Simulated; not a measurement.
# Sr4Fe2O6F2, PBE: a self-consistent calculation at fixed positions

Program: an electronic-structure code (development build), plane waves with its own PAW datasets. The cell is a crystal's, with a point defect. It was generated, and needn't be a real material.

## Input

Lengths are in Å, energies in eV and positions fractional. Keys for the starting density, mixing and convergence are left out.

```yaml
crystal:
  lattice:
    - [3.905844, 0.027324, 0.006385]
    - [0.027324, 3.895635, 0.008222]
    - [0.021756, 0.028017, 13.547719]
  atoms:
    - { symbol: Sr, position: [0.234922, 0.276936, 0.125193] }
    - { symbol: Sr, position: [0.761279, 0.784233, 0.889564] }
    - { symbol: Sr, position: [0.291871, 0.274046, 0.393254] }
    - { symbol: Sr, position: [0.786661, 0.696454, 0.591571] }
    - { symbol: Fe, position: [0.788021, 0.73419, 0.26366] }
    - { symbol: Fe, position: [0.269132, 0.215733, 0.742243] }
    - { symbol: O, position: [0.751039, 0.788326, 0.075607] }
    - { symbol: F, position: [0.249317, 0.221236, 0.923626] }
    - { symbol: F, position: [0.232687, 0.718151, 0.230752] }
    - { symbol: O, position: [0.701934, 0.252101, 0.233067] }
    - { symbol: O, position: [0.797023, 0.265686, 0.767121] }
    - { symbol: O, position: [0.200896, 0.720552, 0.748256] }
    - { symbol: O, position: [0.753932, 0.743828, 0.426032] }
    - { symbol: O, position: [0.271205, 0.240121, 0.583427] }
kpoints:
  mp_grid: { grid: [5, 5, 2], shift: [0.0, 0.0, 0.0] }
magnetization:
  spin_polarized: false
scf:
  occupations: { method: fermi_dirac }
  lower_state_search: "off"
hamiltonian:
  pseudopotentials: { kind: paw }
  xc: pbe
basis:
  ecutwfc: 420
```

## Result

- Free energy: -28167.9501 eV per cell, -2011.9964 eV per atom (its zero depends on the PAW datasets)
- Energy extrapolated to zero smearing: -28167.7796 eV per cell
- Valence electrons: 122
- k-points at the start of the run: 26
- Spin: not polarised

Electrons near each atom are the smooth valence density's integral over a sphere (radii in Å: Sr 1.40, Fe 1.40, O 0.95, F 0.96). The spheres may overlap, only waves up to 11 Å⁻¹ are summed, and the values aren't ionic charges.

| Atom | Electrons |
|---|---|
| Sr 1 | 8.15 |
| Sr 2 | 8.06 |
| Sr 3 | 8.04 |
| Sr 4 | 8.11 |
| Fe 5 | 16.08 |
| Fe 6 | 15.99 |
| O 7 | 5.50 |
| F 8 | 6.67 |
| F 9 | 6.80 |
| O 10 | 5.64 |
| O 11 | 5.62 |
| O 12 | 5.61 |
| O 13 | 5.59 |
| O 14 | 5.54 |

Long-wave Fourier components of the smooth valence density, as its integral over the cell times exp(-iG·r), in electrons:

| h k l | d, Å | Re | Im |
|---|---|---|---|
| 0 0 1 | 13.548 | -0.45 | -1.47 |
| 0 0 2 | 6.774 | -32.3 | -0.03 |
| 0 0 3 | 4.516 | -3.56 | 2.82 |
| 1 0 0 | 3.905 | 4.02 | -1.90 |
| 0 1 0 | 3.895 | -1.43 | -0.24 |
| 1 0 1 | 3.756 | 20.3 | -0.55 |
| 1 0 -1 | 3.749 | -17.9 | -1.58 |
| 0 1 1 | 3.748 | 25.4 | 3.21 |
| 0 1 -1 | 3.740 | -16.7 | -6.68 |
| 1 0 2 | 3.388 | -8.28 | 2.43 |
| 0 0 4 | 3.387 | 15.7 | 2.60 |
| 0 1 2 | 3.383 | -0.17 | 2.93 |
| 1 0 -2 | 3.379 | 1.48 | 4.16 |
| 0 1 -2 | 3.371 | 3.79 | -1.24 |

This state isn't known to be the ground state.
